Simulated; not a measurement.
# Ag3BO3Se4La2Rb2, a composed functional: a self-consistent calculation at fixed positions

Program: an electronic-structure code (development build), plane waves with its own PAW datasets. The cell is a stack of two films. It was generated, and needn't be a real material.

## Input

Lengths are in Å, energies in eV and positions fractional. Keys for the starting density, mixing and convergence are left out.

```yaml
crystal:
  lattice:
    - [5.064321, 0.035953, -0.041984]
    - [-2.338276, 4.557719, 0.058142]
    - [-0.133489, 0.138583, 16.35]
  atoms:
    - { symbol: Ag, position: [0.844949, 0.476971, 0.143779] }
    - { symbol: Ag, position: [0.352942, 0.982182, 0.144697] }
    - { symbol: Ag, position: [0.765909, 0.883436, 0.016607] }
    - { symbol: B, position: [0.268741, 0.400324, 0.017989] }
    - { symbol: O, position: [0.147152, 0.144131, 0.054428] }
    - { symbol: O, position: [0.691433, 0.686942, 0.234458] }
    - { symbol: O, position: [0.124606, 0.524258, 0.020193] }
    - { symbol: Se, position: [0.145665, 0.147889, 0.577469] }
    - { symbol: Se, position: [0.808322, 0.488224, 0.932674] }
    - { symbol: Se, position: [0.807595, 0.519595, 0.435139] }
    - { symbol: Se, position: [0.488928, 0.829414, 0.790635] }
    - { symbol: La, position: [0.506109, 0.848686, 0.50675] }
    - { symbol: La, position: [0.151435, 0.14829, 0.866822] }
    - { symbol: Rb, position: [0.154138, 0.135015, 0.325113] }
    - { symbol: Rb, position: [0.827174, 0.478987, 0.688201] }
kpoints:
  mp_grid: { grid: [4, 4, 2], shift: [0.0, 0.0, 0.0] }
magnetization:
  spin_polarized: false
scf:
  occupations: { method: fermi_dirac, width: 0.0261 }
  lower_state_search: "off"
hamiltonian:
  pseudopotentials: { kind: paw }
  xc:
    exchange: { pbe: { weight: 1.0, kappa: 1.117, mu: 0.2378 } }
    correlation: { pbe: { weight: 1.0, beta: 0.0597 } }
basis:
  ecutwfc: 420
```

## Result

- Free energy: -65769.6609 eV per cell, -4384.6441 eV per atom (its zero depends on the PAW datasets)
- Energy extrapolated to zero smearing: -65769.6582 eV per cell
- Valence electrons: 182
- k-points at the start of the run: 20
- Spin: not polarised

Electrons near each atom are the smooth valence density's integral over a sphere (radii in Å: Ag 1.40, B 1.15, O 0.95, Se 1.40, La 1.40, Rb 1.40). The spheres may overlap, only waves up to 11 Å⁻¹ are summed, and the values aren't ionic charges.

| Atom | Electrons |
|---|---|
| Ag 1 | 17.98 |
| Ag 2 | 17.97 |
| Ag 3 | 18.33 |
| B 4 | 5.78 |
| O 5 | 5.98 |
| O 6 | 5.36 |
| O 7 | 6.05 |
| Se 8 | 15.02 |
| Se 9 | 15.08 |
| Se 10 | 15.01 |
| Se 11 | 14.99 |
| La 12 | 8.09 |
| La 13 | 8.16 |
| Rb 14 | 7.47 |
| Rb 15 | 7.48 |

Long-wave Fourier components of the smooth valence density, as its integral over the cell times exp(-iG·r), in electrons:

| h k l | d, Å | Re | Im |
|---|---|---|---|
| 0 0 1 | 16.347 | 35.8 | -9.00 |
| 0 0 2 | 8.173 | 29.5 | -18.7 |
| 0 0 3 | 5.449 | -18.9 | -12.8 |
| 0 1 0 | 4.574 | -0.41 | 6.80 |
| 1 0 0 | 4.522 | 13.5 | 19.9 |
| 0 1 1 | 4.424 | 0.90 | 14.3 |
| 0 1 -1 | 4.385 | 2.34 | 5.68 |
| 1 0 -1 | 4.366 | -2.18 | 18.0 |
| 1 0 1 | 4.351 | 8.04 | 5.79 |
| 1 -1 0 | 4.336 | 0.94 | -21.8 |
| 1 -1 -1 | 4.215 | 14.9 | -1.53 |
| 1 -1 1 | 4.168 | -31.9 | 4.18 |
| 0 0 4 | 4.087 | -2.79 | 2.24 |
| 0 1 2 | 4.021 | -11.1 | -19.7 |

This state isn't known to be the ground state.
